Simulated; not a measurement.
# K2F2Si2O8, a composed functional: a self-consistent calculation at fixed positions

Program: an electronic-structure code (development build), plane waves with its own PAW datasets. The cell is a known structure type with other elements put in, at an estimated volume, with no exact symmetry. It was generated, and needn't be a real material.

## Input

Lengths are in Å, energies in eV and positions fractional. Keys for the starting density, mixing and convergence are left out.

```yaml
crystal:
  lattice:
    - [2.56080109, 4.25213195, -0.0273844]
    - [-2.57664964, 4.26128272, 0.1013127]
    - [-0.21726643, 0.07205659, 9.18182758]
  atoms:
    - { symbol: K, position: [0.994249, 0.99994, 0.253085] }
    - { symbol: K, position: [0.032735, 0.968508, 0.74798] }
    - { symbol: F, position: [0.357809, 0.30969, 0.072357] }
    - { symbol: F, position: [0.644305, 0.681224, 0.55739] }
    - { symbol: Si, position: [0.333381, 0.37222, 0.436841] }
    - { symbol: Si, position: [0.692205, 0.634208, 0.947918] }
    - { symbol: O, position: [0.599426, 0.422109, 0.993785] }
    - { symbol: O, position: [0.972572, 0.622966, 0.985303] }
    - { symbol: O, position: [0.381765, 0.967332, 0.003817] }
    - { symbol: O, position: [0.00703, 0.635566, 0.494548] }
    - { symbol: O, position: [0.622201, 0.377457, 0.47968] }
    - { symbol: O, position: [0.396151, 0.005156, 0.495425] }
    - { symbol: O, position: [0.33088, 0.357529, 0.264371] }
    - { symbol: O, position: [0.671717, 0.653197, 0.762156] }
kpoints:
  mp_grid: { grid: [4, 4, 2], shift: [0.0, 0.5, 0.5] }
magnetization:
  spin_polarized: false
scf:
  occupations: { method: methfessel_paxton, width: 0.0284 }
  lower_state_search: "off"
hamiltonian:
  pseudopotentials: { kind: paw }
  xc: { exchange: { b88: 0.7, rpw86: 0.3 }, correlation: lyp }
basis:
  ecutwfc: 420
```

## Result

- Free energy: -10550.3526 eV per cell, -753.5966 eV per atom (its zero depends on the PAW datasets)
- Energy extrapolated to zero smearing: -10550.3527 eV per cell
- Valence electrons: 88
- k-points at the start of the run: 16
- Spin: not polarised

Electrons near each atom are the smooth valence density's integral over a sphere (radii in Å: K 1.40, F 0.96, Si 1.40, O 0.95). The spheres may overlap, only waves up to 11 Å⁻¹ are summed, and the values aren't ionic charges.

| Atom | Electrons |
|---|---|
| K 1 | 7.82 |
| K 2 | 7.82 |
| F 3 | 6.45 |
| F 4 | 6.51 |
| Si 5 | 7.43 |
| Si 6 | 8.99 |
| O 7 | 5.87 |
| O 8 | 5.89 |
| O 9 | 5.50 |
| O 10 | 5.65 |
| O 11 | 5.78 |
| O 12 | 5.58 |
| O 13 | 5.72 |
| O 14 | 5.60 |

Long-wave Fourier components of the smooth valence density, as its integral over the cell times exp(-iG·r), in electrons:

| h k l | d, Å | Re | Im |
|---|---|---|---|
| 0 0 1 | 9.172 | -0.43 | -1.27 |
| 0 0 2 | 4.586 | 19.1 | -0.94 |
| 0 1 0 | 4.402 | -6.17 | 3.89 |
| 1 0 0 | 4.390 | -6.67 | -0.15 |
| 1 1 0 | 4.256 | -2.93 | -0.40 |
| 0 1 1 | 4.048 | -16.3 | -4.57 |
| 1 0 -1 | 4.012 | 12.0 | -5.76 |
| 1 0 1 | 3.909 | -12.2 | -3.28 |
| 0 1 -1 | 3.893 | 13.9 | -4.84 |
| 1 1 1 | 3.885 | 13.7 | 2.02 |
| 1 1 -1 | 3.837 | -14.9 | 3.41 |
| 0 1 2 | 3.258 | -14.3 | 0.71 |
| 1 0 -2 | 3.225 | -14.5 | -1.23 |
| 1 1 2 | 3.146 | -15.1 | 1.32 |

This state isn't known to be the ground state.
